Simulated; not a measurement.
# Cs2InNaF5, a composed functional: a self-consistent calculation at fixed positions

Program: an electronic-structure code (development build), plane waves with its own PAW datasets. The cell is a crystal's, with a point defect. It was generated, and needn't be a real material.

## Input

Lengths are in Å, energies in eV and positions fractional. Keys for the starting density, mixing and convergence are left out.

```yaml
crystal:
  lattice:
    - [-0.009023, 4.388405, 4.320819]
    - [4.478842, 0.007701, 4.304095]
    - [4.492569, 4.385408, -0.006026]
  atoms:
    - { symbol: Cs, position: [0.196153, 0.24742, 0.272481] }
    - { symbol: Cs, position: [0.770864, 0.77057, 0.764436] }
    - { symbol: In, position: [0.995704, 0.976485, 0.028229] }
    - { symbol: Na, position: [0.486409, 0.46907, 0.507021] }
    - { symbol: F, position: [0.757212, 0.245275, 0.238842] }
    - { symbol: F, position: [0.262055, 0.715939, 0.2179] }
    - { symbol: F, position: [0.797921, 0.221919, 0.758177] }
    - { symbol: F, position: [0.243421, 0.170011, 0.826072] }
    - { symbol: F, position: [0.756288, 0.778063, 0.186604] }
kpoints:
  mp_grid: { grid: [4, 4, 4], shift: [0.5, 0.0, 0.5] }
magnetization:
  spin_polarized: false
scf:
  occupations: { method: cold, width: 0.0129 }
  lower_state_search: "off"
hamiltonian:
  pseudopotentials: { kind: paw }
  xc:
    exchange: { pbe: { weight: 1.0, kappa: 1.145, mu: 0.2058 } }
    correlation: pbesol
total_charge: 2
basis:
  ecutwfc: 420
```

## Result

- Free energy: -22499.9041 eV per cell, -2499.9893 eV per atom (its zero depends on the PAW datasets)
- Energy extrapolated to zero smearing: -22499.9040 eV per cell
- Valence electrons: 73
- k-points at the start of the run: 32
- Spin: not polarised

Electrons near each atom are the smooth valence density's integral over a sphere (radii in Å: Cs 1.40, In 1.40, Na 1.40, F 0.96). The spheres may overlap, only waves up to 11 Å⁻¹ are summed, and the values aren't ionic charges.

| Atom | Electrons |
|---|---|
| Cs 1 | 6.63 |
| Cs 2 | 6.64 |
| In 3 | 11.85 |
| Na 4 | 8.25 |
| F 5 | 6.60 |
| F 6 | 6.64 |
| F 7 | 6.61 |
| F 8 | 6.69 |
| F 9 | 6.68 |

Long-wave Fourier components of the smooth valence density, as its integral over the cell times exp(-iG·r), in electrons:

| h k l | d, Å | Re | Im |
|---|---|---|---|
| 1 0 0 | 5.085 | 7.35 | 6.20 |
| 0 0 1 | 5.080 | 9.50 | -8.08 |
| 1 1 1 | 5.072 | 2.20 | -8.04 |
| 0 1 0 | 5.060 | 7.44 | -6.00 |
| 0 1 1 | 4.490 | 25.0 | 6.95 |
| 1 0 1 | 4.383 | 12.3 | 0.12 |
| 1 1 0 | 4.315 | 13.8 | 1.32 |
| 1 1 2 | 3.138 | 14.6 | -2.73 |
| 1 -1 0 | 3.135 | 15.5 | 2.18 |
| 1 0 -1 | 3.119 | 15.7 | 1.09 |
| 1 2 1 | 3.103 | 14.2 | 2.62 |
| 2 1 1 | 3.079 | 3.62 | 2.25 |
| 0 1 -1 | 3.071 | 6.75 | 1.22 |
| 0 1 2 | 2.696 | 7.29 | 4.40 |

This state isn't known to be the ground state.
